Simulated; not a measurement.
# PHGeCa, a composed functional: a self-consistent calculation at fixed positions

Program: an electronic-structure code (development build), plane waves with its own PAW datasets. The cell is a known structure type with other elements put in, then strained and with its atoms displaced. It was generated, and needn't be a real material.

## Input

Lengths are in Å, energies in eV and positions fractional. Keys for the starting density, mixing and convergence are left out.

```yaml
crystal:
  lattice:
    - [2.009357, 3.511706, -0.005632]
    - [-2.033191, 3.525467, 0.001393]
    - [-0.008124, -0.00283, 4.697273]
  atoms:
    - { symbol: P, position: [0.646624, 0.672169, 0.582285] }
    - { symbol: H, position: [0.627656, 0.673695, 0.944378] }
    - { symbol: Ge, position: [0.352805, 0.355367, 0.405966] }
    - { symbol: Ca, position: [0.975279, 0.018705, 0.000418] }
kpoints:
  mp_grid: { grid: [5, 5, 4], shift: [0.0, 0.0, 0.5] }
magnetization:
  spin_polarized: false
scf:
  occupations: { method: gaussian, width: 0.2118 }
  lower_state_search: "off"
hamiltonian:
  pseudopotentials: { kind: paw }
  xc: { exchange: slater, correlation: lyp }
basis:
  ecutwfc: 420
```

## Result

- Free energy: -6659.7743 eV per cell, -1664.9436 eV per atom (its zero depends on the PAW datasets)
- Energy extrapolated to zero smearing: -6659.7620 eV per cell
- Valence electrons: 30
- k-points at the start of the run: 50
- Spin: not polarised

Electrons near each atom are the smooth valence density's integral over a sphere (radii in Å: P 1.39, H 0.66, Ge 1.40, Ca 1.40). The spheres may overlap, only waves up to 11 Å⁻¹ are summed, and the values aren't ionic charges.

| Atom | Electrons |
|---|---|
| P 1 | 4.59 |
| H 2 | 0.63 |
| Ge 3 | 13.03 |
| Ca 4 | 8.53 |

Long-wave Fourier components of the smooth valence density, as its integral over the cell times exp(-iG·r), in electrons:

| h k l | d, Å | Re | Im |
|---|---|---|---|
| 0 0 1 | 4.697 | -4.33 | -4.71 |
| 1 1 0 | 3.518 | 2.37 | 7.58 |
| 0 1 0 | 3.516 | -1.65 | -6.33 |
| 1 0 0 | 3.495 | -2.02 | -5.03 |
| 0 1 1 | 2.818 | 5.40 | 7.59 |
| 1 1 -1 | 2.818 | 1.75 | -7.60 |
| 1 1 1 | 2.814 | 13.5 | -5.64 |
| 0 1 -1 | 2.811 | 15.2 | 2.08 |
| 1 0 -1 | 2.809 | 15.0 | 3.80 |
| 1 0 1 | 2.799 | 5.33 | 8.89 |
| 0 0 2 | 2.349 | 8.32 | 7.08 |
| 1 2 0 | 2.035 | 11.3 | -3.07 |
| 2 1 0 | 2.023 | 11.1 | -1.80 |
| 1 -1 0 | 2.021 | 11.6 | 1.26 |

This state isn't known to be the ground state.
